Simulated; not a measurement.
# Sn4H12, r2SCAN: a self-consistent calculation at fixed positions

Program: an electronic-structure code (development build), plane waves with its own PAW datasets. The cell is a known structure type with other elements put in, then strained and with its atoms displaced. It was generated, and needn't be a real material.

## Input

Lengths are in Å, energies in eV and positions fractional. Keys for the starting density, mixing and convergence are left out.

```yaml
crystal:
  lattice:
    - [6.985761, 0.010703, -0.115602]
    - [0.010703, 6.788179, -0.391288]
    - [-0.115602, -0.391288, 6.691383]
  atoms:
    - { symbol: Sn, position: [0.254076, 0.237309, 0.267528] }
    - { symbol: Sn, position: [0.25276, 0.75738, 0.751038] }
    - { symbol: Sn, position: [0.749836, 0.759584, 0.255678] }
    - { symbol: Sn, position: [0.733208, 0.247986, 0.747776] }
    - { symbol: H, position: [0.186751, 0.496375, 0.995215] }
    - { symbol: H, position: [0.995944, 0.694637, 0.508198] }
    - { symbol: H, position: [0.809833, 0.502863, 0.006568] }
    - { symbol: H, position: [0.99921, 0.326495, 0.501929] }
    - { symbol: H, position: [0.003427, 0.172544, 0.496453] }
    - { symbol: H, position: [0.496735, 0.996871, 0.683869] }
    - { symbol: H, position: [0.998667, 0.823321, 0.503218] }
    - { symbol: H, position: [0.499677, 0.999402, 0.307181] }
    - { symbol: H, position: [0.31346, 0.497989, 0.999082] }
    - { symbol: H, position: [0.49627, 0.006862, 0.18345] }
    - { symbol: H, position: [0.681217, 0.501983, 0.998913] }
    - { symbol: H, position: [0.503641, 0.994779, 0.81375] }
kpoints:
  mp_grid: { grid: [3, 3, 3], shift: [0.5, 0.0, 0.5] }
magnetization:
  spin_polarized: false
scf:
  occupations: { method: fermi_dirac }
  lower_state_search: "off"
hamiltonian:
  pseudopotentials: { kind: paw }
  xc: r2scan
basis:
  ecutwfc: 500
```

## Result

- Free energy: -24332.7834 eV per cell, -1520.7990 eV per atom (its zero depends on the PAW datasets)
- Energy extrapolated to zero smearing: -24332.6739 eV per cell
- Valence electrons: 68
- k-points at the start of the run: 14
- Spin: not polarised

Electrons near each atom are the smooth valence density's integral over a sphere (radii in Å: Sn 1.40, H 0.66). The spheres may overlap, only waves up to 11 Å⁻¹ are summed, and the values aren't ionic charges.

| Atom | Electrons |
|---|---|
| Sn 1 | 11.94 |
| Sn 2 | 11.94 |
| Sn 3 | 11.98 |
| Sn 4 | 11.97 |
| H 5 | 0.67 |
| H 6 | 0.68 |
| H 7 | 0.68 |
| H 8 | 0.59 |
| H 9 | 0.58 |
| H 10 | 0.69 |
| H 11 | 0.68 |
| H 12 | 0.72 |
| H 13 | 0.67 |
| H 14 | 0.72 |
| H 15 | 0.67 |
| H 16 | 0.69 |

Long-wave Fourier components of the smooth valence density, as its integral over the cell times exp(-iG·r), in electrons:

| h k l | d, Å | Re | Im |
|---|---|---|---|
| 1 0 0 | 6.983 | -1.87 | -0.09 |
| 0 1 0 | 6.754 | 2.53 | 0.06 |
| 0 0 1 | 6.655 | -1.87 | 0.12 |
| 0 1 -1 | 5.041 | -3.40 | 1.95 |
| 1 0 -1 | 4.900 | -3.33 | 1.59 |
| 1 1 0 | 4.855 | -3.11 | 0.67 |
| 1 -1 0 | 4.854 | -2.89 | -1.84 |
| 1 0 1 | 4.739 | -2.98 | -0.45 |
| 0 1 1 | 4.488 | -3.13 | 0.07 |
| 1 1 -1 | 4.138 | 1.88 | -40.2 |
| 1 -1 1 | 4.038 | -0.74 | -39.5 |
| 1 -1 -1 | 3.815 | -2.05 | 38.4 |
| 1 1 1 | 3.737 | 0.70 | 37.7 |
| 2 0 0 | 3.491 | -32.5 | -1.13 |

This state isn't known to be the ground state.
